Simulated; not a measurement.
# BeGa, HSE06: a self-consistent calculation at fixed positions

Program: an electronic-structure code (development build), plane waves with its own PAW datasets. The cell is a known structure type with other elements put in, at an estimated volume. It was generated, and needn't be a real material.

## Input

Lengths are in Å, energies in eV and positions fractional. Keys for the starting density, mixing and convergence are left out.

```yaml
crystal:
  lattice:
    - [2.858519, 0.0, 0.0]
    - [0.0, 2.858519, 0.0]
    - [0.0, 0.0, 2.858519]
  atoms:
    - { symbol: Be, position: [0.0, 0.0, 0.0] }
    - { symbol: Ga, position: [0.5, 0.5, 0.5] }
kpoints:
  mp_grid: { grid: [4, 4, 4], shift: [0, 0, 0] }
magnetization:
  spin_polarized: false
scf:
  occupations: { method: fermi_dirac }
hamiltonian:
  pseudopotentials: { kind: paw }
  xc: hse06
basis:
  ecutwfc: 420
```

## Result

The hybrid ran on the mesh above. Its free energy and density were then corrected to a 6×6×6 mesh, by adding the change that a PBE run showed between the two meshes.

- Free energy: -3875.3504 eV per cell, -1937.6752 eV per atom (its zero depends on the PAW datasets)
- Valence electrons: 15
- k-points at the start of the run: 10
- Spin: not polarised

Electrons near each atom are the smooth valence density's integral over a sphere (radii in Å: Be 1.31, Ga 1.40). The spheres may overlap, only waves up to 11 Å⁻¹ are summed, and the values aren't ionic charges.

| Atom | Electrons |
|---|---|
| Be 1 | 2.01 |
| Ga 2 | 12.28 |

Long-wave Fourier components of the smooth valence density, as its integral over the cell times exp(-iG·r), in electrons:

| h k l | d, Å | Re | Im |
|---|---|---|---|
| 0 0 1 | 2.858 | -8.37 | 0.00 |
| 0 1 0 | 2.858 | -8.37 | 0.00 |
| 1 0 0 | 2.858 | -8.37 | 0.00 |
| 0 1 1 | 2.021 | 6.99 | 0.00 |
| 0 1 -1 | 2.021 | 6.99 | 0.00 |
| 1 0 1 | 2.021 | 6.99 | 0.00 |
| 1 0 -1 | 2.021 | 6.99 | 0.00 |
| 1 1 0 | 2.021 | 6.99 | 0.00 |
| 1 -1 0 | 2.021 | 6.99 | 0.00 |
| 1 1 1 | 1.650 | -5.97 | 0.00 |
| 1 1 -1 | 1.650 | -5.97 | 0.00 |
| 1 -1 1 | 1.650 | -5.97 | 0.00 |
| 1 -1 -1 | 1.650 | -5.97 | 0.00 |
| 0 0 2 | 1.429 | 5.08 | 0.00 |

This state isn't known to be the ground state.
